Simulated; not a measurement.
# C4H8Cl4F4, a composed functional: a self-consistent calculation at fixed positions

Program: an electronic-structure code (development build), plane waves with its own PAW datasets. The cell is disordered. It was generated, and needn't be a real material.

## Input

Lengths are in Å, energies in eV and positions fractional. Keys for the starting density, mixing and convergence are left out.

```yaml
crystal:
  lattice:
    - [6.553821, 0.445802, 0.766916]
    - [-0.918564, 7.210339, 0.173696]
    - [1.306759, 0.280422, 6.412586]
  atoms:
    - { symbol: C, position: [0.808898, 0.086671, 0.584318] }
    - { symbol: C, position: [0.44113, 0.58283, 0.652583] }
    - { symbol: C, position: [0.845604, 0.728943, 0.487673] }
    - { symbol: C, position: [0.71092, 0.352555, 0.174044] }
    - { symbol: H, position: [0.891479, 0.082159, 0.903457] }
    - { symbol: H, position: [0.185297, 0.940677, 0.96353] }
    - { symbol: H, position: [0.087985, 0.650644, 0.672099] }
    - { symbol: H, position: [0.572172, 0.381024, 0.847453] }
    - { symbol: H, position: [0.470995, 0.889703, 0.769844] }
    - { symbol: H, position: [0.035099, 0.904687, 0.681426] }
    - { symbol: H, position: [0.317223, 0.450872, 0.404383] }
    - { symbol: H, position: [0.968332, 0.980313, 0.251595] }
    - { symbol: Cl, position: [0.845646, 0.737552, 0.038011] }
    - { symbol: Cl, position: [0.345083, 0.673536, 0.098552] }
    - { symbol: Cl, position: [0.375416, 0.184233, 0.6252] }
    - { symbol: Cl, position: [0.296846, 0.199643, 0.157622] }
    - { symbol: F, position: [0.327656, 0.846391, 0.465834] }
    - { symbol: F, position: [0.061503, 0.389638, 0.872096] }
    - { symbol: F, position: [0.983758, 0.409118, 0.543808] }
    - { symbol: F, position: [0.646807, 0.01515, 0.278847] }
kpoints:
  mp_grid: { grid: [3, 3, 3], shift: [0.5, 0.5, 0.0] }
magnetization:
  spin_polarized: false
scf:
  occupations: { method: methfessel_paxton, width: 0.0958 }
  lower_state_search: "off"
hamiltonian:
  pseudopotentials: { kind: paw }
  xc: { exchange: { pbe: 0.75, rpw86: 0.25 }, correlation: pbe }
basis:
  ecutwfc: 420
```

## Result

- Free energy: -8658.4662 eV per cell, -432.9233 eV per atom (its zero depends on the PAW datasets)
- Energy extrapolated to zero smearing: -8658.4658 eV per cell
- Valence electrons: 80
- k-points at the start of the run: 14
- Spin: not polarised

Electrons near each atom are the smooth valence density's integral over a sphere (radii in Å: C 1.06, H 0.66, Cl 1.28, F 0.96). The spheres may overlap, only waves up to 11 Å⁻¹ are summed, and the values aren't ionic charges.

| Atom | Electrons |
|---|---|
| C 1 | 2.77 |
| C 2 | 2.77 |
| C 3 | 2.77 |
| C 4 | 2.69 |
| H 5 | 0.37 |
| H 6 | 0.36 |
| H 7 | 0.32 |
| H 8 | 0.37 |
| H 9 | 0.38 |
| H 10 | 0.38 |
| H 11 | 0.35 |
| H 12 | 0.36 |
| Cl 13 | 5.91 |
| Cl 14 | 5.89 |
| Cl 15 | 5.86 |
| Cl 16 | 5.91 |
| F 17 | 6.46 |
| F 18 | 6.46 |
| F 19 | 6.46 |
| F 20 | 6.46 |

Long-wave Fourier components of the smooth valence density, as its integral over the cell times exp(-iG·r), in electrons:

| h k l | d, Å | Re | Im |
|---|---|---|---|
| 0 1 0 | 7.246 | -0.02 | -1.49 |
| 1 0 0 | 6.263 | 0.33 | -5.64 |
| 0 0 1 | 6.207 | -5.77 | -3.46 |
| 1 0 1 | 5.335 | 6.99 | 9.23 |
| 1 -1 0 | 4.917 | -8.92 | 6.37 |
| 0 1 1 | 4.864 | -1.16 | -8.22 |
| 1 1 0 | 4.578 | -12.9 | 0.28 |
| 0 1 -1 | 4.577 | -10.1 | 10.0 |
| 1 -1 1 | 4.314 | 7.54 | 1.55 |
| 1 1 1 | 4.278 | 3.98 | 1.20 |
| 1 0 -1 | 3.841 | -1.99 | -7.74 |
| 0 2 0 | 3.623 | -4.39 | 4.83 |
| 1 -1 -1 | 3.515 | 10.6 | -1.46 |
| 1 1 -1 | 3.284 | -4.53 | 5.32 |

This state isn't known to be the ground state.
